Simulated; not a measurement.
# Cl6Sc2Cs2, PBE: a self-consistent calculation at fixed positions

Program: an electronic-structure code (development build), plane waves with its own PAW datasets. The cell is disordered. It was generated, and needn't be a real material.

## Input

Lengths are in Å, energies in eV and positions fractional. Keys for the starting density, mixing and convergence are left out.

```yaml
crystal:
  lattice:
    - [5.946744, 0.599665, 0.161675]
    - [0.117464, 6.528429, 0.899871]
    - [-0.508666, -1.890611, 8.066432]
  atoms:
    - { symbol: Cl, position: [0.432071, 0.751768, 0.849531] }
    - { symbol: Cl, position: [0.434785, 0.589861, 0.564474] }
    - { symbol: Cl, position: [0.769988, 0.04554, 0.098006] }
    - { symbol: Cl, position: [0.669782, 0.26118, 0.478986] }
    - { symbol: Cl, position: [0.058417, 0.340558, 0.554779] }
    - { symbol: Cl, position: [0.924054, 0.054223, 0.826345] }
    - { symbol: Sc, position: [0.839146, 0.793782, 0.53061] }
    - { symbol: Sc, position: [0.436984, 0.166904, 0.759644] }
    - { symbol: Cs, position: [0.963899, 0.554413, 0.942427] }
    - { symbol: Cs, position: [0.296002, 0.966231, 0.281722] }
kpoints:
  mp_grid: { grid: [3, 3, 2], shift: [0.5, 0.5, 0.5] }
magnetization:
  spin_polarized: false
scf:
  occupations: { method: fermi_dirac }
  lower_state_search: "off"
hamiltonian:
  pseudopotentials: { kind: paw }
  xc: pbe
basis:
  ecutwfc: 420
```

## Result

- Free energy: -22097.5899 eV per cell, -2209.7590 eV per atom (its zero depends on the PAW datasets)
- Energy extrapolated to zero smearing: -22097.4416 eV per cell
- Valence electrons: 82
- k-points at the start of the run: 9
- Spin: not polarised

Electrons near each atom are the smooth valence density's integral over a sphere (radii in Å: Cl 1.28, Sc 1.40, Cs 1.40). The spheres may overlap, only waves up to 11 Å⁻¹ are summed, and the values aren't ionic charges.

| Atom | Electrons |
|---|---|
| Cl 1 | 6.23 |
| Cl 2 | 6.22 |
| Cl 3 | 6.22 |
| Cl 4 | 6.22 |
| Cl 5 | 6.22 |
| Cl 6 | 6.21 |
| Sc 7 | 9.19 |
| Sc 8 | 9.17 |
| Cs 9 | 6.70 |
| Cs 10 | 6.69 |

Long-wave Fourier components of the smooth valence density, as its integral over the cell times exp(-iG·r), in electrons:

| h k l | d, Å | Re | Im |
|---|---|---|---|
| 0 0 1 | 8.255 | -9.93 | 18.1 |
| 0 1 0 | 6.518 | 10.5 | -1.03 |
| 1 0 0 | 5.929 | -1.40 | 6.36 |
| 0 1 -1 | 5.349 | 4.14 | 6.09 |
| 1 0 -1 | 4.926 | 2.06 | 1.87 |
| 0 1 1 | 4.910 | 8.08 | -2.39 |
| 1 0 1 | 4.712 | 4.05 | -4.71 |
| 1 1 0 | 4.663 | -2.40 | 5.30 |
| 1 1 -1 | 4.245 | 3.58 | 2.67 |
| 1 -1 0 | 4.152 | -2.08 | 3.00 |
| 0 0 2 | 4.127 | 7.98 | 1.58 |
| 1 1 1 | 3.897 | -2.80 | -5.05 |
| 1 -1 1 | 3.745 | -10.3 | 6.43 |
| 1 -1 -1 | 3.675 | -5.52 | -1.45 |

This state isn't known to be the ground state.
